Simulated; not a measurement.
# Na4Mg2Al2, r2SCAN: a self-consistent calculation at fixed positions

Program: an electronic-structure code (development build), plane waves with its own PAW datasets. The cell is a known structure type with other elements put in, at an estimated volume. It was generated, and needn't be a real material.

## Input

Lengths are in Å, energies in eV and positions fractional. Keys for the starting density, mixing and convergence are left out.

```yaml
crystal:
  lattice:
    - [4.699815, 0.0, 0.0]
    - [-2.349907, 4.070159, 0.0]
    - [0.0, 0.0, 9.354563]
  atoms:
    - { symbol: Na, position: [0.3333, 0.6667, 0.5808] }
    - { symbol: Na, position: [0.6666, 0.3333, 0.0808] }
    - { symbol: Na, position: [0.3333, 0.6667, 0.9192] }
    - { symbol: Na, position: [0.6667, 0.3334, 0.4192] }
    - { symbol: Mg, position: [0.0, 0.0, 0.25] }
    - { symbol: Mg, position: [0.0, 0.0, 0.75] }
    - { symbol: Al, position: [0.3333, 0.6667, 0.25] }
    - { symbol: Al, position: [0.6666, 0.3333, 0.75] }
kpoints:
  mp_grid: { grid: [5, 5, 2], shift: [0.0, 0.0, 0.0] }
magnetization:
  spin_polarized: false
scf:
  occupations: { method: fermi_dirac }
  lower_state_search: "off"
hamiltonian:
  pseudopotentials: { kind: paw }
  xc: r2scan
basis:
  ecutwfc: 500
```

## Result

- Free energy: -10886.5997 eV per cell, -1360.8250 eV per atom (its zero depends on the PAW datasets)
- Energy extrapolated to zero smearing: -10886.5421 eV per cell
- Valence electrons: 62
- k-points at the start of the run: 26
- Spin: not polarised

Electrons near each atom are the smooth valence density's integral over a sphere (radii in Å: Na 1.40, Mg 1.40, Al 1.40). The spheres may overlap, only waves up to 11 Å⁻¹ are summed, and the values aren't ionic charges.

| Atom | Electrons |
|---|---|
| Na 1 | 8.37 |
| Na 2 | 8.37 |
| Na 3 | 8.37 |
| Na 4 | 8.37 |
| Mg 5 | 9.00 |
| Mg 6 | 9.00 |
| Al 7 | 2.02 |
| Al 8 | 2.02 |

Long-wave Fourier components of the smooth valence density, as its integral over the cell times exp(-iG·r), in electrons:

| h k l | d, Å | Re | Im |
|---|---|---|---|
| 0 0 2 | 4.677 | -3.88 | 0.00 |
| 1 0 0 | 4.070 | -0.12 | 0.00 |
| 0 1 0 | 4.070 | -0.12 | 0.00 |
| 1 -1 0 | 4.070 | -0.12 | -0.01 |
| 1 0 1 | 3.732 | 10.3 | 0.00 |
| 1 0 -1 | 3.732 | -10.3 | 0.00 |
| 0 1 1 | 3.732 | -10.3 | 0.00 |
| 0 1 -1 | 3.732 | 10.3 | 0.00 |
| 1 -1 1 | 3.732 | -10.3 | 0.00 |
| 1 -1 -1 | 3.732 | 10.3 | 0.00 |
| 1 0 2 | 3.070 | -20.8 | 0.00 |
| 1 0 -2 | 3.070 | -20.8 | 0.00 |
| 0 1 2 | 3.070 | -20.8 | 0.00 |
| 0 1 -2 | 3.070 | -20.8 | 0.00 |

This state isn't known to be the ground state.
